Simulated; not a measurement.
# Sr2F2Zn2P2, a composed functional: a self-consistent calculation at fixed positions

Program: an electronic-structure code (development build), plane waves with its own PAW datasets. The cell is disordered. It was generated, and needn't be a real material.

## Input

Lengths are in Å, energies in eV and positions fractional. Keys for the starting density, mixing and convergence are left out.

```yaml
crystal:
  lattice:
    - [5.68681, 0.423425, -0.147876]
    - [1.021521, 5.007368, 0.609587]
    - [-0.156732, -0.458031, 5.365473]
  atoms:
    - { symbol: Sr, position: [0.302907, 0.931995, 0.879966] }
    - { symbol: Sr, position: [0.662152, 0.30154, 0.10522] }
    - { symbol: F, position: [0.767115, 0.408738, 0.563925] }
    - { symbol: F, position: [0.653781, 0.76627, 0.296386] }
    - { symbol: Zn, position: [0.821386, 0.964788, 0.576286] }
    - { symbol: Zn, position: [0.89494, 0.721535, 0.999883] }
    - { symbol: P, position: [0.143718, 0.144097, 0.373682] }
    - { symbol: P, position: [0.199984, 0.551338, 0.527438] }
kpoints:
  mp_grid: { grid: [4, 4, 4], shift: [0.0, 0.0, 0.0] }
magnetization:
  spin_polarized: false
scf:
  occupations: { method: fermi_dirac, width: 0.0123 }
  lower_state_search: "off"
hamiltonian:
  pseudopotentials: { kind: paw }
  xc: { exchange: r2scan, correlation: pbesol }
basis:
  ecutwfc: 500
```

## Result

- Free energy: -16931.4232 eV per cell, -2116.4279 eV per atom (its zero depends on the PAW datasets)
- Energy extrapolated to zero smearing: -16931.4218 eV per cell
- Valence electrons: 68
- k-points at the start of the run: 36
- Spin: not polarised

Electrons near each atom are the smooth valence density's integral over a sphere (radii in Å: Sr 1.40, F 0.96, Zn 1.40, P 1.39). The spheres may overlap, only waves up to 11 Å⁻¹ are summed, and the values aren't ionic charges.

| Atom | Electrons |
|---|---|
| Sr 1 | 8.13 |
| Sr 2 | 8.06 |
| F 3 | 6.71 |
| F 4 | 6.73 |
| Zn 5 | 11.22 |
| Zn 6 | 11.19 |
| P 7 | 4.50 |
| P 8 | 4.34 |

Long-wave Fourier components of the smooth valence density, as its integral over the cell times exp(-iG·r), in electrons:

| h k l | d, Å | Re | Im |
|---|---|---|---|
| 1 0 0 | 5.483 | 7.10 | 20.6 |
| 0 0 1 | 5.371 | -1.89 | -0.25 |
| 0 1 0 | 4.954 | 6.49 | 9.96 |
| 1 1 0 | 4.297 | -1.52 | 2.64 |
| 1 0 -1 | 3.982 | -5.93 | -9.77 |
| 0 1 1 | 3.731 | -2.06 | 11.4 |
| 1 0 1 | 3.707 | 2.72 | 0.06 |
| 0 1 -1 | 3.558 | -1.04 | 2.02 |
| 1 1 -1 | 3.380 | -2.26 | -3.89 |
| 1 1 1 | 3.331 | -7.37 | 4.93 |
| 1 -1 0 | 3.264 | 4.49 | -7.52 |
| 1 -1 -1 | 2.886 | -5.36 | -11.7 |
| 2 0 0 | 2.742 | -16.6 | 7.00 |
| 2 1 0 | 2.731 | -11.5 | 8.92 |

This state isn't known to be the ground state.
